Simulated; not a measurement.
# Sr2AgMoO6, a composed functional: a self-consistent calculation at fixed positions

Program: an electronic-structure code (development build), plane waves with its own PAW datasets. The cell is a known structure type with other elements put in, at an estimated volume. It was generated, and needn't be a real material.

## Input

Lengths are in Å, energies in eV and positions fractional. Keys for the starting density, mixing and convergence are left out.

```yaml
crystal:
  lattice:
    - [0.0, 5.716134, 0.0]
    - [5.716134, 0.0, 0.0]
    - [2.858067, 2.858067, -4.085628]
  atoms:
    - { symbol: Sr, position: [0.75, 0.25, 0.5] }
    - { symbol: Sr, position: [0.25, 0.75, 0.5] }
    - { symbol: Ag, position: [0.0, 0.0, 0.0] }
    - { symbol: Mo, position: [0.5, 0.5, 0.0] }
    - { symbol: O, position: [0.26114, 0.26114, 0.47772] }
    - { symbol: O, position: [0.73886, 0.73886, 0.52228] }
    - { symbol: O, position: [0.29333, 0.22558, 0.0] }
    - { symbol: O, position: [0.22558, 0.70667, 0.0] }
    - { symbol: O, position: [0.70667, 0.77442, 0.0] }
    - { symbol: O, position: [0.77442, 0.29333, 0.0] }
kpoints:
  mp_grid: { grid: [2, 2, 3], shift: [0, 0, 0] }
magnetization:
  spin_polarized: false
scf:
  occupations: { method: cold, width: 0.0674 }
hamiltonian:
  pseudopotentials: { kind: paw }
  xc:
    exchange: pbe
    correlation: pbe
    exx: { coeff: 0.458, omega: 0.226 }
basis:
  ecutwfc: 420
```

## Result

The hybrid ran on the mesh above. Its free energy and density were then corrected to a 4×4×5 mesh, by adding the change that a PBE run showed between the two meshes.

- Free energy: -23059.1071 eV per cell, -2305.9107 eV per atom (its zero depends on the PAW datasets)
- Valence electrons: 89
- k-points at the start of the run: 8
- Spin: not polarised

Electrons near each atom are the smooth valence density's integral over a sphere (radii in Å: Sr 1.40, Ag 1.40, Mo 1.40, O 0.95). The spheres may overlap, only waves up to 11 Å⁻¹ are summed, and the values aren't ionic charges.

| Atom | Electrons |
|---|---|
| Sr 1 | 7.95 |
| Sr 2 | 7.95 |
| Ag 3 | 18.42 |
| Mo 4 | 13.26 |
| O 5 | 5.76 |
| O 6 | 5.76 |
| O 7 | 5.74 |
| O 8 | 5.74 |
| O 9 | 5.74 |
| O 10 | 5.74 |

Long-wave Fourier components of the smooth valence density, as its integral over the cell times exp(-iG·r), in electrons:

| h k l | d, Å | Re | Im |
|---|---|---|---|
| 0 1 0 | 4.684 | 3.43 | 0.00 |
| 0 1 1 | 4.684 | 3.43 | 0.00 |
| 1 0 0 | 4.684 | 3.43 | 0.00 |
| 1 0 1 | 4.684 | 3.43 | 0.00 |
| 0 0 1 | 4.086 | 22.6 | 0.00 |
| 1 1 1 | 4.042 | 21.6 | 0.00 |
| 1 -1 0 | 4.042 | 21.6 | 0.00 |
| 1 1 0 | 2.873 | 18.4 | 0.00 |
| 1 1 2 | 2.873 | 18.4 | 0.00 |
| 1 -1 1 | 2.873 | 18.4 | 0.00 |
| 1 -1 -1 | 2.873 | 18.4 | 0.00 |
| 0 2 1 | 2.858 | 20.8 | 0.00 |
| 2 0 1 | 2.858 | 20.8 | 0.00 |
| 0 1 2 | 2.459 | 5.61 | 0.00 |

This state isn't known to be the ground state.
